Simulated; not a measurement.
# Hg2La2Cs2Se6, PBE: a self-consistent calculation at fixed positions

Program: an electronic-structure code (development build), plane waves with its own PAW datasets. The cell is strained, with displaced atoms. It was generated, and needn't be a real material.

## Input

Lengths are in Å, energies in eV and positions fractional. Keys for the starting density, mixing and convergence are left out.

```yaml
crystal:
  lattice:
    - [4.423205, -0.170941, 0.027317]
    - [2.517105, -8.306623, -0.027772]
    - [-0.070806, -0.060087, -10.977777]
  atoms:
    - { symbol: Hg, position: [0.443631, 0.082788, 0.752648] }
    - { symbol: Hg, position: [0.54494, 0.909463, 0.252864] }
    - { symbol: La, position: [0.984317, 0.00658, 0.003754] }
    - { symbol: La, position: [0.003304, 0.989221, 0.49866] }
    - { symbol: Cs, position: [0.752774, 0.511001, 0.753711] }
    - { symbol: Cs, position: [0.256651, 0.481866, 0.252765] }
    - { symbol: Se, position: [0.358793, 0.258344, 0.94394] }
    - { symbol: Se, position: [0.624168, 0.747597, 0.444859] }
    - { symbol: Se, position: [0.6277, 0.75943, 0.059851] }
    - { symbol: Se, position: [0.383819, 0.25704, 0.548308] }
    - { symbol: Se, position: [0.061333, 0.869652, 0.744194] }
    - { symbol: Se, position: [0.928927, 0.123165, 0.244885] }
kpoints:
  mp_grid: { grid: [4, 3, 2], shift: [0.0, 0.5, 0.5] }
magnetization:
  spin_polarized: false
scf:
  occupations: { method: fermi_dirac }
  lower_state_search: "off"
hamiltonian:
  pseudopotentials: { kind: paw }
  xc: pbe
basis:
  ecutwfc: 420
```

## Result

- Free energy: -84298.0426 eV per cell, -7024.8369 eV per atom (its zero depends on the PAW datasets)
- Energy extrapolated to zero smearing: -84298.0425 eV per cell
- Valence electrons: 176
- k-points at the start of the run: 12
- Spin: not polarised

Electrons near each atom are the smooth valence density's integral over a sphere (radii in Å: Hg 1.40, La 1.40, Cs 1.40, Se 1.40). The spheres may overlap, only waves up to 11 Å⁻¹ are summed, and the values aren't ionic charges.

| Atom | Electrons |
|---|---|
| Hg 1 | 18.63 |
| Hg 2 | 18.73 |
| La 3 | 8.18 |
| La 4 | 8.18 |
| Cs 5 | 6.70 |
| Cs 6 | 6.69 |
| Se 7 | 15.05 |
| Se 8 | 15.10 |
| Se 9 | 15.11 |
| Se 10 | 14.99 |
| Se 11 | 15.04 |
| Se 12 | 15.08 |

Long-wave Fourier components of the smooth valence density, as its integral over the cell times exp(-iG·r), in electrons:

| h k l | d, Å | Re | Im |
|---|---|---|---|
| 0 0 1 | 10.977 | -0.47 | -1.29 |
| 0 1 0 | 8.203 | 55.7 | 1.12 |
| 0 1 1 | 6.606 | 17.0 | -2.89 |
| 0 1 -1 | 6.536 | -15.3 | -0.80 |
| 0 0 2 | 5.488 | -15.5 | -0.05 |
| 0 1 2 | 4.585 | -21.0 | -3.59 |
| 0 1 -2 | 4.538 | -24.3 | -0.02 |
| 1 1 0 | 4.345 | -31.4 | 1.11 |
| 1 0 0 | 4.183 | -29.5 | -0.09 |
| 0 2 0 | 4.101 | -16.4 | 5.03 |
| 1 1 -1 | 4.054 | 17.1 | -0.50 |
| 1 1 1 | 4.027 | -20.9 | -1.11 |
| 1 0 -1 | 3.929 | -21.0 | -1.41 |
| 1 0 1 | 3.889 | 24.4 | 1.41 |

This state isn't known to be the ground state.
